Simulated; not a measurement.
# CoV2B2, PBE: a self-consistent calculation at fixed positions

Program: an electronic-structure code (development build), plane waves with its own PAW datasets. The cell is a known structure type with other elements put in, at an estimated volume. It was generated, and needn't be a real material.

## Input

Lengths are in Å, energies in eV and positions fractional. Keys for the starting density, mixing and convergence are left out.

```yaml
crystal:
  lattice:
    - [0.0, 0.0, 3.101961]
    - [3.453946, -2.2281, 1.55098]
    - [3.453946, 2.2281, -1.55098]
  atoms:
    - { symbol: Co, position: [0.0, 0.0, 0.0] }
    - { symbol: V, position: [0.5, 0.705, 0.705] }
    - { symbol: V, position: [0.5, 0.295, 0.295] }
    - { symbol: B, position: [0.8, 0.7, 0.3] }
    - { symbol: B, position: [0.2, 0.3, 0.7] }
kpoints:
  mp_grid: { grid: [7, 5, 5], shift: [0.5, 0.0, 0.0] }
magnetization:
  spin_polarized: false
scf:
  occupations: { method: methfessel_paxton, width: 0.1473 }
  lower_state_search: "off"
hamiltonian:
  pseudopotentials: { kind: paw }
  xc: pbe
basis:
  ecutwfc: 420
```

## Result

- Free energy: -11266.0224 eV per cell, -2253.2045 eV per atom (its zero depends on the PAW datasets)
- Energy extrapolated to zero smearing: -11266.0231 eV per cell
- Valence electrons: 49
- k-points at the start of the run: 54
- Spin: not polarised

Electrons near each atom are the smooth valence density's integral over a sphere (radii in Å: Co 1.39, V 1.40, B 1.15). The spheres may overlap, only waves up to 11 Å⁻¹ are summed, and the values aren't ionic charges.

| Atom | Electrons |
|---|---|
| Co 1 | 17.63 |
| V 2 | 12.60 |
| V 3 | 12.60 |
| B 4 | 3.24 |
| B 5 | 3.24 |

Long-wave Fourier components of the smooth valence density, as its integral over the cell times exp(-iG·r), in electrons:

| h k l | d, Å | Re | Im |
|---|---|---|---|
| 0 1 0 | 3.745 | 7.39 | 0.00 |
| 0 0 1 | 3.745 | 7.39 | 0.00 |
| 0 1 1 | 3.454 | 1.35 | 0.00 |
| 1 0 -1 | 2.830 | 14.1 | 0.00 |
| 1 1 0 | 2.830 | 14.1 | 0.00 |
| 1 0 0 | 2.546 | -2.40 | 0.00 |
| 1 1 -1 | 2.546 | -2.40 | 0.00 |
| 0 1 -1 | 2.228 | 22.0 | 0.00 |
| 1 2 0 | 2.049 | 19.8 | 0.00 |
| 1 1 1 | 2.049 | 19.8 | 0.00 |
| 1 -1 -1 | 2.049 | 19.8 | 0.00 |
| 1 0 -2 | 2.049 | 19.8 | 0.00 |
| 0 2 1 | 2.046 | 18.0 | 0.00 |
| 0 1 2 | 2.046 | 18.0 | 0.00 |

This state isn't known to be the ground state.
